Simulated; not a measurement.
# VF3K, a composed functional: a self-consistent calculation at fixed positions

Program: an electronic-structure code (development build), plane waves with its own PAW datasets. The cell is strained, with displaced atoms. It was generated, and needn't be a real material.

## Input

Lengths are in Å, energies in eV and positions fractional. Keys for the starting density, mixing and convergence are left out.

```yaml
crystal:
  lattice:
    - [4.422569, -0.005959, 0.101272]
    - [-0.005959, 4.087935, -0.083917]
    - [0.101272, -0.083917, 4.067578]
  atoms:
    - { symbol: V, position: [0.52585, 0.532089, 0.506947] }
    - { symbol: F, position: [0.520275, 0.519158, 0.973231] }
    - { symbol: F, position: [0.995129, 0.510085, 0.558533] }
    - { symbol: F, position: [0.496282, 0.979341, 0.471697] }
    - { symbol: K, position: [0.991796, 0.04849, 0.015161] }
kpoints:
  mp_grid: { grid: [4, 5, 5], shift: [0.5, 0.0, 0.5] }
magnetization:
  spin_polarized: false
scf:
  occupations: { method: gaussian, width: 0.0637 }
  lower_state_search: "off"
hamiltonian:
  pseudopotentials: { kind: paw }
  xc:
    exchange: { pbe: { weight: 1.0, kappa: 0.577, mu: 0.2582 } }
    correlation: pbe
basis:
  ecutwfc: 420
```

## Result

- Free energy: -6895.9791 eV per cell, -1379.1958 eV per atom (its zero depends on the PAW datasets)
- Energy extrapolated to zero smearing: -6895.9679 eV per cell
- Valence electrons: 43
- k-points at the start of the run: 50
- Spin: not polarised

Electrons near each atom are the smooth valence density's integral over a sphere (radii in Å: V 1.40, F 0.96, K 1.40). The spheres may overlap, only waves up to 11 Å⁻¹ are summed, and the values aren't ionic charges.

| Atom | Electrons |
|---|---|
| V 1 | 12.58 |
| F 2 | 6.73 |
| F 3 | 6.69 |
| F 4 | 6.74 |
| K 5 | 7.83 |

Long-wave Fourier components of the smooth valence density, as its integral over the cell times exp(-iG·r), in electrons:

| h k l | d, Å | Re | Im |
|---|---|---|---|
| 1 0 0 | 4.419 | -9.75 | 2.86 |
| 0 1 0 | 4.085 | -9.93 | 2.02 |
| 0 0 1 | 4.062 | -9.39 | 2.00 |
| 1 0 1 | 3.064 | 8.10 | 0.76 |
| 1 -1 0 | 3.002 | 7.65 | 2.12 |
| 1 1 0 | 2.998 | 7.07 | -6.28 |
| 0 1 -1 | 2.941 | 7.60 | 1.11 |
| 1 0 -1 | 2.922 | 8.16 | -1.62 |
| 0 1 1 | 2.823 | 6.60 | -7.90 |
| 1 -1 1 | 2.490 | 11.1 | 0.91 |
| 1 1 1 | 2.414 | 10.9 | 0.80 |
| 1 1 -1 | 2.409 | 10.8 | 1.16 |
| 1 -1 -1 | 2.345 | 9.77 | 1.03 |
| 2 0 0 | 2.209 | 22.7 | -2.33 |

This state isn't known to be the ground state.
